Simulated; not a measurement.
# BeYO4, revPBE: a self-consistent calculation at fixed positions

Program: an electronic-structure code (development build), plane waves with its own PAW datasets. The cell is a known structure type with other elements put in, at an estimated volume. It was generated, and needn't be a real material.

## Input

Lengths are in Å, energies in eV and positions fractional. Keys for the starting density, mixing and convergence are left out.

```yaml
crystal:
  lattice:
    - [2.410526, 2.584936, 0.0]
    - [2.410526, -2.584936, 0.0]
    - [0.0, 0.0, -5.066144]
  atoms:
    - { symbol: Be, position: [0.0, 0.0, 0.0] }
    - { symbol: "Y", position: [0.5, 0.5, 0.5] }
    - { symbol: O, position: [0.5, 0.0, 0.75] }
    - { symbol: O, position: [0.0, 0.5, 0.25] }
    - { symbol: O, position: [0.5, 0.0, 0.25] }
    - { symbol: O, position: [0.0, 0.5, 0.75] }
kpoints:
  mp_grid: { grid: [5, 5, 4], shift: [0.0, 0.0, 0.0] }
magnetization:
  spin_polarized: false
scf:
  occupations: { method: fermi_dirac }
  lower_state_search: "off"
hamiltonian:
  pseudopotentials: { kind: paw }
  xc: revpbe
basis:
  ecutwfc: 420
```

## Result

- Free energy: -6218.9499 eV per cell, -1036.4916 eV per atom (its zero depends on the PAW datasets)
- Energy extrapolated to zero smearing: -6218.8465 eV per cell
- Valence electrons: 37
- k-points at the start of the run: 27
- Spin: not polarised

Electrons near each atom are the smooth valence density's integral over a sphere (radii in Å: Be 1.31, Y 1.40, O 0.95). The spheres may overlap, only waves up to 11 Å⁻¹ are summed, and the values aren't ionic charges.

| Atom | Electrons |
|---|---|
| Be 1 | 1.39 |
| Y 2 | 9.58 |
| O 3 | 5.55 |
| O 4 | 5.55 |
| O 5 | 5.55 |
| O 6 | 5.55 |

Long-wave Fourier components of the smooth valence density, as its integral over the cell times exp(-iG·r), in electrons:

| h k l | d, Å | Re | Im |
|---|---|---|---|
| 0 0 1 | 5.066 | -7.00 | 0.00 |
| 0 1 0 | 3.526 | -5.79 | 0.00 |
| 1 0 0 | 3.526 | -5.79 | 0.00 |
| 0 1 1 | 2.894 | 5.47 | 0.00 |
| 0 1 -1 | 2.894 | 5.47 | 0.00 |
| 1 0 1 | 2.894 | 5.47 | 0.00 |
| 1 0 -1 | 2.894 | 5.47 | 0.00 |
| 1 -1 0 | 2.585 | -11.2 | 0.00 |
| 0 0 2 | 2.533 | -11.1 | 0.00 |
| 1 1 0 | 2.410 | -10.9 | 0.00 |
| 1 -1 1 | 2.303 | -3.61 | 0.00 |
| 1 -1 -1 | 2.303 | -3.61 | 0.00 |
| 1 1 1 | 2.177 | -3.31 | 0.00 |
| 1 1 -1 | 2.177 | -3.31 | 0.00 |

This state isn't known to be the ground state.
